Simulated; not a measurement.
# EuF3Rb, r2SCAN +U with spin-orbit coupling: a self-consistent calculation at fixed positions

Program: an electronic-structure code (development build), plane waves with its own PAW datasets. The cell is a known structure type with other elements put in, at an estimated volume. It was generated, and needn't be a real material.

## Input

Lengths are in Å, energies in eV and positions fractional. Keys for the starting density, mixing and convergence are left out.

```yaml
crystal:
  lattice:
    - [5.03824413, 0.0, 0.0]
    - [0.0, 5.03824413, 0.0]
    - [0.0, 0.0, 5.03824413]
  atoms:
    - { symbol: Eu, position: [0.0, 0.0, 0.0] }
    - { symbol: F, position: [0.5, 0.0, 0.0] }
    - { symbol: F, position: [0.0, 0.5, 0.0] }
    - { symbol: F, position: [0.0, 0.0, 0.5] }
    - { symbol: Rb, position: [0.5, 0.5, 0.5] }
kpoints:
  mp_grid: { grid: [4, 4, 4], shift: [0.5, 0.5, 0.5] }
magnetization:
  noncollinear: true
  spin_orbit: true
scf:
  occupations: { method: fermi_dirac }
hamiltonian:
  pseudopotentials: { kind: paw_fr }
  xc: r2scan
  hubbard:
    projectors: all-electron-ortho-atomic
    sites: [{ species: Eu, l: f, u: 3.31, j: 0.79 }]
basis:
  ecutwfc: 500
```

## Result

- Free energy: -14467.3209 eV per cell, -2893.4642 eV per atom (its zero depends on the PAW datasets)
- Energy extrapolated to zero smearing: -14467.2473 eV per cell
- Valence electrons: 47
- k-points at the start of the run: 32 (the crystal's symmetry wasn't imposed)
- Spin: spinor wavefunctions, with every site's spin moment under 0.01 μB

Electrons near each atom are the smooth valence density's integral over a sphere (radii in Å: Eu 1.40, F 0.96, Rb 1.40). The spheres may overlap, only waves up to 11 Å⁻¹ are summed, and the values aren't ionic charges.

| Atom | Electrons |
|---|---|
| Eu 1 | 14.62 |
| F 2 | 6.69 |
| F 3 | 6.69 |
| F 4 | 6.69 |
| Rb 5 | 7.42 |

Eigenvalues of the Hubbard occupation matrices (spin and orbital together):

- Eu 1 4f: 0.00 0.00 0.00 0.00 0.00 0.00 0.35 0.35 1.00 1.00 1.00 1.00 1.00 1.00

Long-wave Fourier components of the smooth valence density, as its integral over the cell times exp(-iG·r), in electrons:

| h k l | d, Å | Re | Im |
|---|---|---|---|
| 0 0 1 | 5.038 | 13.4 | 0.00 |
| 0 1 0 | 5.038 | 13.4 | 0.00 |
| 1 0 0 | 5.038 | 13.4 | 0.00 |
| 0 1 1 | 3.563 | 10.0 | 0.00 |
| 0 1 -1 | 3.563 | 10.0 | 0.00 |
| 1 0 1 | 3.563 | 10.0 | 0.00 |
| 1 0 -1 | 3.563 | 10.0 | 0.00 |
| 1 1 0 | 3.563 | 10.0 | 0.00 |
| 1 -1 0 | 3.563 | 10.0 | 0.00 |
| 1 1 1 | 2.909 | -10.9 | 0.00 |
| 1 1 -1 | 2.909 | -10.9 | 0.00 |
| 1 -1 1 | 2.909 | -10.9 | 0.00 |
| 1 -1 -1 | 2.909 | -10.9 | 0.00 |
| 0 0 2 | 2.519 | 26.4 | 0.00 |

A later search on this cell and these settings reached a lower state, so the state above isn't the ground state.
